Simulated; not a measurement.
# CuO6BrBa2, RPBE with spin-orbit coupling: a self-consistent calculation at fixed positions

Program: an electronic-structure code (development build), plane waves with its own PAW datasets. The cell is a known structure type with other elements put in, at an estimated volume. It was generated, and needn't be a real material.

## Input

Lengths are in Å, energies in eV and positions fractional. Keys for the starting density, mixing and convergence are left out.

```yaml
crystal:
  lattice:
    - [0.0, 5.559279, 0.0]
    - [5.559279, 0.0, 0.0]
    - [2.779639, 2.779639, -4.297321]
  atoms:
    - { symbol: Cu, position: [0.0, 0.0, 0.0] }
    - { symbol: O, position: [0.244, 0.263, 0.0] }
    - { symbol: O, position: [0.263, 0.756, 0.0] }
    - { symbol: O, position: [0.756, 0.737, 0.0] }
    - { symbol: O, position: [0.737, 0.244, 0.0] }
    - { symbol: Br, position: [0.5, 0.5, 0.0] }
    - { symbol: O, position: [0.281, 0.281, 0.438] }
    - { symbol: O, position: [0.719, 0.719, 0.562] }
    - { symbol: Ba, position: [0.75, 0.25, 0.5] }
    - { symbol: Ba, position: [0.25, 0.75, 0.5] }
kpoints:
  mp_grid: { grid: [4, 4, 4], shift: [0.0, 0.0, 0.0] }
magnetization:
  noncollinear: true
  spin_orbit: true
scf:
  occupations: { method: gaussian, width: 0.0233 }
hamiltonian:
  pseudopotentials: { kind: paw_fr }
  xc: rpbe
basis:
  ecutwfc: 420
```

## Result

- Free energy: -24759.3458 eV per cell, -2475.9346 eV per atom (its zero depends on the PAW datasets)
- Energy extrapolated to zero smearing: -24759.3452 eV per cell
- Valence electrons: 82
- k-points at the start of the run: 64 (the crystal's symmetry wasn't imposed)
- Spin: spinor wavefunctions, with every site's spin moment under 0.01 μB

Electrons near each atom are the smooth valence density's integral over a sphere (radii in Å: Cu 1.40, O 0.95, Br 1.40, Ba 1.40). The spheres may overlap, only waves up to 11 Å⁻¹ are summed, and the values aren't ionic charges.

| Atom | Electrons |
|---|---|
| Cu 1 | 18.71 |
| O 2 | 5.65 |
| O 3 | 5.65 |
| O 4 | 5.65 |
| O 5 | 5.65 |
| Br 6 | 7.28 |
| O 7 | 5.67 |
| O 8 | 5.67 |
| Ba 9 | 7.42 |
| Ba 10 | 7.42 |

Long-wave Fourier components of the smooth valence density, as its integral over the cell times exp(-iG·r), in electrons:

| h k l | d, Å | Re | Im |
|---|---|---|---|
| 0 1 0 | 4.668 | 9.71 | 0.00 |
| 1 0 0 | 4.668 | 9.71 | 0.00 |
| 0 1 1 | 4.668 | 9.71 | 0.00 |
| 1 0 1 | 4.668 | 9.71 | 0.00 |
| 0 0 1 | 4.297 | 20.3 | 0.00 |
| 1 -1 0 | 3.931 | 19.4 | 0.00 |
| 1 1 1 | 3.931 | 19.4 | 0.00 |
| 1 1 0 | 2.901 | 14.7 | 0.00 |
| 1 -1 1 | 2.901 | 14.7 | 0.00 |
| 1 -1 -1 | 2.901 | 14.7 | 0.00 |
| 1 1 2 | 2.901 | 14.7 | 0.00 |
| 0 2 1 | 2.780 | 13.5 | 0.00 |
| 2 0 1 | 2.780 | 13.5 | 0.00 |
| 0 1 -1 | 2.547 | 15.7 | 0.00 |

This state isn't known to be the ground state.
